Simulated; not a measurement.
# Bi2Pb2Te2Se3, PBE: a self-consistent calculation at fixed positions

Program: an electronic-structure code (development build), plane waves with its own PAW datasets. The cell is a known structure type with other elements put in, at an estimated volume. It was generated, and needn't be a real material.

## Input

Lengths are in Å, energies in eV and positions fractional. Keys for the starting density, mixing and convergence are left out.

```yaml
crystal:
  lattice:
    - [2.173999, 3.765474, 0.0]
    - [-2.173999, 3.765474, 0.0]
    - [0.0, 0.0, 17.301698]
  atoms:
    - { symbol: Bi, position: [0.0, 0.0, 0.19477] }
    - { symbol: Bi, position: [0.0, 0.0, 0.80523] }
    - { symbol: Pb, position: [0.33333, 0.33334, 0.60123] }
    - { symbol: Pb, position: [0.66667, 0.66666, 0.39877] }
    - { symbol: Te, position: [0.33333, 0.33334, 0.9106] }
    - { symbol: Te, position: [0.66667, 0.66666, 0.0894] }
    - { symbol: Se, position: [0.33333, 0.33334, 0.29817] }
    - { symbol: Se, position: [0.66667, 0.66666, 0.70183] }
    - { symbol: Se, position: [0.0, 0.0, 0.5] }
kpoints:
  mp_grid: { grid: [5, 5, 1], shift: [0.0, 0.0, 0.0] }
magnetization:
  spin_polarized: false
scf:
  occupations: { method: fermi_dirac }
  lower_state_search: "off"
hamiltonian:
  pseudopotentials: { kind: paw }
  xc: pbe
basis:
  ecutwfc: 420
```

## Result

- Free energy: -78976.7983 eV per cell, -8775.1998 eV per atom (its zero depends on the PAW datasets)
- Energy extrapolated to zero smearing: -78976.7925 eV per cell
- Valence electrons: 138
- k-points at the start of the run: 5
- Spin: not polarised

Electrons near each atom are the smooth valence density's integral over a sphere (radii in Å: Bi 1.40, Pb 1.40, Te 1.40, Se 1.40). The spheres may overlap, only waves up to 11 Å⁻¹ are summed, and the values aren't ionic charges.

| Atom | Electrons |
|---|---|
| Bi 1 | 12.64 |
| Bi 2 | 12.64 |
| Pb 3 | 11.87 |
| Pb 4 | 11.87 |
| Te 5 | 14.02 |
| Te 6 | 14.02 |
| Se 7 | 14.97 |
| Se 8 | 14.97 |
| Se 9 | 14.98 |

Long-wave Fourier components of the smooth valence density, as its integral over the cell times exp(-iG·r), in electrons:

| h k l | d, Å | Re | Im |
|---|---|---|---|
| 0 0 1 | 17.302 | -10.6 | 0.00 |
| 0 0 2 | 8.651 | -10.4 | 0.00 |
| 0 0 3 | 5.767 | -8.37 | 0.00 |
| 0 0 4 | 4.325 | -5.38 | 0.00 |
| 0 1 0 | 3.765 | -0.94 | 0.00 |
| 1 0 0 | 3.765 | -0.94 | 0.00 |
| 1 1 0 | 3.765 | -0.94 | 0.00 |
| 0 1 1 | 3.679 | -5.22 | 0.00 |
| 0 1 -1 | 3.679 | -3.34 | 0.00 |
| 1 0 1 | 3.679 | -5.22 | 0.00 |
| 1 0 -1 | 3.679 | -3.34 | 0.00 |
| 1 1 1 | 3.679 | -3.34 | 0.00 |
| 1 1 -1 | 3.679 | -5.22 | 0.00 |
| 0 0 5 | 3.460 | -20.8 | 0.00 |

This state isn't known to be the ground state.
